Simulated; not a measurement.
# Tl4Ga4Se8, PBE: a self-consistent calculation at fixed positions

Program: an electronic-structure code (development build), plane waves with its own PAW datasets. The cell is a slab in vacuum. It was generated, and needn't be a real material.

## Input

Lengths are in Å, energies in eV and positions fractional. Keys for the starting density, mixing and convergence are left out.

```yaml
crystal:
  lattice:
    - [6.500107, 0.0, 0.0]
    - [1.576225, -9.893174, 0.0]
    - [0.0, 0.0, 15.9737]
  atoms:
    - { symbol: Tl, position: [0.041441, 0.33798, 0.157443] }
    - { symbol: Tl, position: [0.448979, 0.829365, 0.34703] }
    - { symbol: Tl, position: [0.318841, 0.126879, 0.056852] }
    - { symbol: Tl, position: [0.73855, 0.593102, 0.237859] }
    - { symbol: Ga, position: [0.024533, 0.863288, 0.149806] }
    - { symbol: Ga, position: [0.466534, 0.330495, 0.350599] }
    - { symbol: Ga, position: [0.326615, 0.627372, 0.046842] }
    - { symbol: Ga, position: [0.779875, 0.1105, 0.25507] }
    - { symbol: Se, position: [0.434938, 0.827182, 0.125419] }
    - { symbol: Se, position: [0.814014, 0.283073, 0.326688] }
    - { symbol: Se, position: [0.510148, 0.411927, 0.073498] }
    - { symbol: Se, position: [0.908852, 0.885302, 0.292884] }
    - { symbol: Se, position: [0.959381, 0.64939, 0.070021] }
    - { symbol: Se, position: [0.362913, 0.145026, 0.264526] }
    - { symbol: Se, position: [0.870883, 0.074456, 0.114705] }
    - { symbol: Se, position: [0.294899, 0.534333, 0.300637] }
kpoints:
  mp_grid: { grid: [3, 2, 1], shift: [0.5, 0.5, 0.0] }
magnetization:
  spin_polarized: false
scf:
  occupations: { method: fermi_dirac }
  lower_state_search: "off"
hamiltonian:
  pseudopotentials: { kind: paw }
  xc: pbe
basis:
  ecutwfc: 420
```

## Result

- Free energy: -104665.7694 eV per cell, -6541.6106 eV per atom (its zero depends on the PAW datasets)
- Energy extrapolated to zero smearing: -104665.7631 eV per cell
- Valence electrons: 232
- k-points at the start of the run: 3
- Spin: not polarised

Electrons near each atom are the smooth valence density's integral over a sphere (radii in Å: Tl 1.40, Ga 1.40, Se 1.40). The spheres may overlap, only waves up to 11 Å⁻¹ are summed, and the values aren't ionic charges.

| Atom | Electrons |
|---|---|
| Tl 1 | 11.22 |
| Tl 2 | 11.12 |
| Tl 3 | 11.18 |
| Tl 4 | 11.17 |
| Ga 5 | 12.12 |
| Ga 6 | 12.14 |
| Ga 7 | 11.97 |
| Ga 8 | 12.50 |
| Se 9 | 14.92 |
| Se 10 | 15.31 |
| Se 11 | 14.91 |
| Se 12 | 15.07 |
| Se 13 | 14.97 |
| Se 14 | 14.97 |
| Se 15 | 15.16 |
| Se 16 | 14.94 |

Long-wave Fourier components of the smooth valence density, as the integral over the cell of the density times exp(-iG·r), in electrons:

| h k l | d, Å | Re | Im |
|---|---|---|---|
| 0 0 1 | 15.974 | 57.8 | -170 |
| 0 1 0 | 9.893 | 2.13 | -4.92 |
| 0 1 1 | 8.411 | -10.7 | 5.20 |
| 0 1 -1 | 8.411 | 6.15 | 22.9 |
| 0 0 2 | 7.987 | -48.7 | -37.0 |
| 1 0 0 | 6.419 | -7.64 | -2.77 |
| 0 1 2 | 6.215 | 0.35 | 6.07 |
| 0 1 -2 | 6.215 | -35.0 | 21.6 |
| 1 0 1 | 5.956 | 16.5 | -11.4 |
| 1 0 -1 | 5.956 | 2.37 | -13.6 |
| 1 1 0 | 5.819 | 29.1 | 23.6 |
| 1 1 1 | 5.468 | 20.3 | -17.7 |
| 1 1 -1 | 5.468 | -12.7 | 23.0 |
| 0 0 3 | 5.325 | 38.2 | -23.8 |

This state isn't known to be the ground state.
